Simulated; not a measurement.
# Bi2Sm6Ni, a composed functional: a self-consistent calculation at fixed positions

Program: an electronic-structure code (development build), plane waves with its own PAW datasets. The cell is a known structure type with other elements put in, at an estimated volume. It was generated, and needn't be a real material.

## Input

Lengths are in Å, energies in eV and positions fractional. Keys for the starting density, mixing and convergence are left out.

```yaml
crystal:
  lattice:
    - [8.49996417, 0.0, 0.0]
    - [-4.24998259, 7.36118686, 0.0]
    - [0.0, 0.0, 4.30763867]
  atoms:
    - { symbol: Bi, position: [0.6667, 0.3333, 0.5] }
    - { symbol: Bi, position: [0.3333, 0.6667, 0.5] }
    - { symbol: Sm, position: [0.76253, 0.0, 0.5] }
    - { symbol: Sm, position: [0.23747, 0.23747, 0.5] }
    - { symbol: Sm, position: [0.0, 0.76253, 0.5] }
    - { symbol: Sm, position: [0.40123, 0.0, 0.0] }
    - { symbol: Sm, position: [0.59877, 0.59877, 0.0] }
    - { symbol: Sm, position: [0.0, 0.40123, 0.0] }
    - { symbol: Ni, position: [0.0, 0.0, 0.0] }
kpoints:
  mp_grid: { grid: [3, 3, 4], shift: [0.0, 0.0, 0.0] }
magnetization:
  spin_polarized: false
scf:
  occupations: { method: cold, width: 0.0255 }
  lower_state_search: "off"
hamiltonian:
  pseudopotentials: { kind: paw }
  xc:
    exchange: { pbe: { weight: 1.0, kappa: 0.89, mu: 0.2053 } }
    correlation: pbesol
basis:
  ecutwfc: 420
```

## Result

- Free energy: -80050.6527 eV per cell, -8894.5170 eV per atom (its zero depends on the PAW datasets)
- Energy extrapolated to zero smearing: -80050.6538 eV per cell
- Valence electrons: 144
- k-points at the start of the run: 12
- Spin: not polarised

Electrons near each atom are the smooth valence density's integral over a sphere (radii in Å: Bi 1.40, Sm 1.40, Ni 1.38). The spheres may overlap, only waves up to 11 Å⁻¹ are summed, and the values aren't ionic charges.

| Atom | Electrons |
|---|---|
| Bi 1 | 13.05 |
| Bi 2 | 13.05 |
| Sm 3 | 13.74 |
| Sm 4 | 13.74 |
| Sm 5 | 13.74 |
| Sm 6 | 13.68 |
| Sm 7 | 13.68 |
| Sm 8 | 13.68 |
| Ni 9 | 17.48 |

Long-wave Fourier components of the smooth valence density, as its integral over the cell times exp(-iG·r), in electrons:

| h k l | d, Å | Re | Im |
|---|---|---|---|
| 0 1 0 | 7.361 | 11.4 | 0.00 |
| 1 0 0 | 7.361 | 11.4 | 0.00 |
| 1 -1 0 | 7.361 | 11.3 | 0.00 |
| 0 0 1 | 4.308 | -5.96 | 0.00 |
| 1 1 0 | 4.250 | 12.8 | -3.12 |
| 1 -2 0 | 4.250 | 12.8 | -3.12 |
| 2 -1 0 | 4.250 | 12.8 | 3.12 |
| 0 1 1 | 3.718 | 6.15 | 0.00 |
| 0 1 -1 | 3.718 | 6.15 | 0.00 |
| 1 0 1 | 3.718 | 6.15 | 0.00 |
| 1 0 -1 | 3.718 | 6.15 | 0.00 |
| 1 -1 1 | 3.718 | 6.15 | 0.00 |
| 1 -1 -1 | 3.718 | 6.15 | 0.00 |
| 0 2 0 | 3.681 | 12.2 | 0.00 |

A later search on this cell and these settings reached a state 6.5 meV per atom lower, so the state above isn't the ground state.
